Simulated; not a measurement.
# Cl8Tl2PdAu2, PBE: a self-consistent calculation at fixed positions

Program: an electronic-structure code (development build), plane waves with its own PAW datasets. The cell is a known structure type with other elements put in, then strained and with its atoms displaced. It was generated, and needn't be a real material.

## Input

Lengths are in Å, energies in eV and positions fractional. Keys for the starting density, mixing and convergence are left out.

```yaml
crystal:
  lattice:
    - [5.710279, 3.382458, -0.0003]
    - [5.710277, -3.382455, -0.000144]
    - [3.24452, 0.000213, -9.253581]
  atoms:
    - { symbol: Cl, position: [0.91956, 0.911456, 0.693076] }
    - { symbol: Cl, position: [0.079211, 0.07749, 0.3052] }
    - { symbol: Tl, position: [0.40891, 0.387505, 0.835912] }
    - { symbol: Tl, position: [0.601145, 0.608445, 0.160869] }
    - { symbol: Pd, position: [0.008468, 0.99134, 0.993477] }
    - { symbol: Cl, position: [0.355776, 0.347385, 0.494834] }
    - { symbol: Cl, position: [0.65107, 0.64979, 0.505798] }
    - { symbol: Au, position: [0.133258, 0.127023, 0.597468] }
    - { symbol: Au, position: [0.869997, 0.85962, 0.400657] }
    - { symbol: Cl, position: [0.89765, 0.376894, 0.869298] }
    - { symbol: Cl, position: [0.637675, 0.099945, 0.128514] }
    - { symbol: Cl, position: [0.115867, 0.616784, 0.13462] }
    - { symbol: Cl, position: [0.373103, 0.890473, 0.873572] }
kpoints:
  mp_grid: { grid: [3, 3, 2], shift: [0.0, 0.0, 0.5] }
magnetization:
  spin_polarized: false
scf:
  occupations: { method: fermi_dirac }
  lower_state_search: "off"
hamiltonian:
  pseudopotentials: { kind: paw }
  xc: pbe
basis:
  ecutwfc: 420
```

## Result

- Free energy: -64802.2539 eV per cell, -4984.7888 eV per atom (its zero depends on the PAW datasets)
- Energy extrapolated to zero smearing: -64802.1066 eV per cell
- Valence electrons: 138
- k-points at the start of the run: 9
- Spin: not polarised

Electrons near each atom are the smooth valence density's integral over a sphere (radii in Å: Cl 1.28, Tl 1.40, Pd 1.40, Au 1.40). The spheres may overlap, only waves up to 11 Å⁻¹ are summed, and the values aren't ionic charges.

| Atom | Electrons |
|---|---|
| Cl 1 | 6.17 |
| Cl 2 | 6.18 |
| Tl 3 | 11.09 |
| Tl 4 | 11.09 |
| Pd 5 | 17.38 |
| Cl 6 | 6.14 |
| Cl 7 | 6.18 |
| Au 8 | 17.66 |
| Au 9 | 17.71 |
| Cl 10 | 6.17 |
| Cl 11 | 6.20 |
| Cl 12 | 6.17 |
| Cl 13 | 6.24 |

Long-wave Fourier components of the smooth valence density, as its integral over the cell times exp(-iG·r), in electrons:

| h k l | d, Å | Re | Im |
|---|---|---|---|
| 0 0 1 | 9.254 | 0.53 | 0.48 |
| 0 1 0 | 5.730 | 25.3 | 1.94 |
| 1 0 0 | 5.730 | 24.8 | -0.45 |
| 1 1 1 | 5.518 | 30.2 | 0.68 |
| 1 1 0 | 5.389 | 17.9 | 0.11 |
| 1 0 1 | 5.307 | 11.7 | -0.46 |
| 0 1 1 | 5.307 | 13.7 | 1.09 |
| 0 0 2 | 4.627 | 17.1 | 1.02 |
| 0 1 -1 | 4.528 | -24.8 | -0.74 |
| 1 0 -1 | 4.528 | -24.4 | -0.33 |
| 1 1 2 | 4.279 | -14.5 | -0.57 |
| 1 1 -1 | 4.103 | 10.0 | -1.19 |
| 1 0 2 | 3.956 | 7.76 | 0.38 |
| 0 1 2 | 3.956 | 8.94 | 1.34 |

This state isn't known to be the ground state.
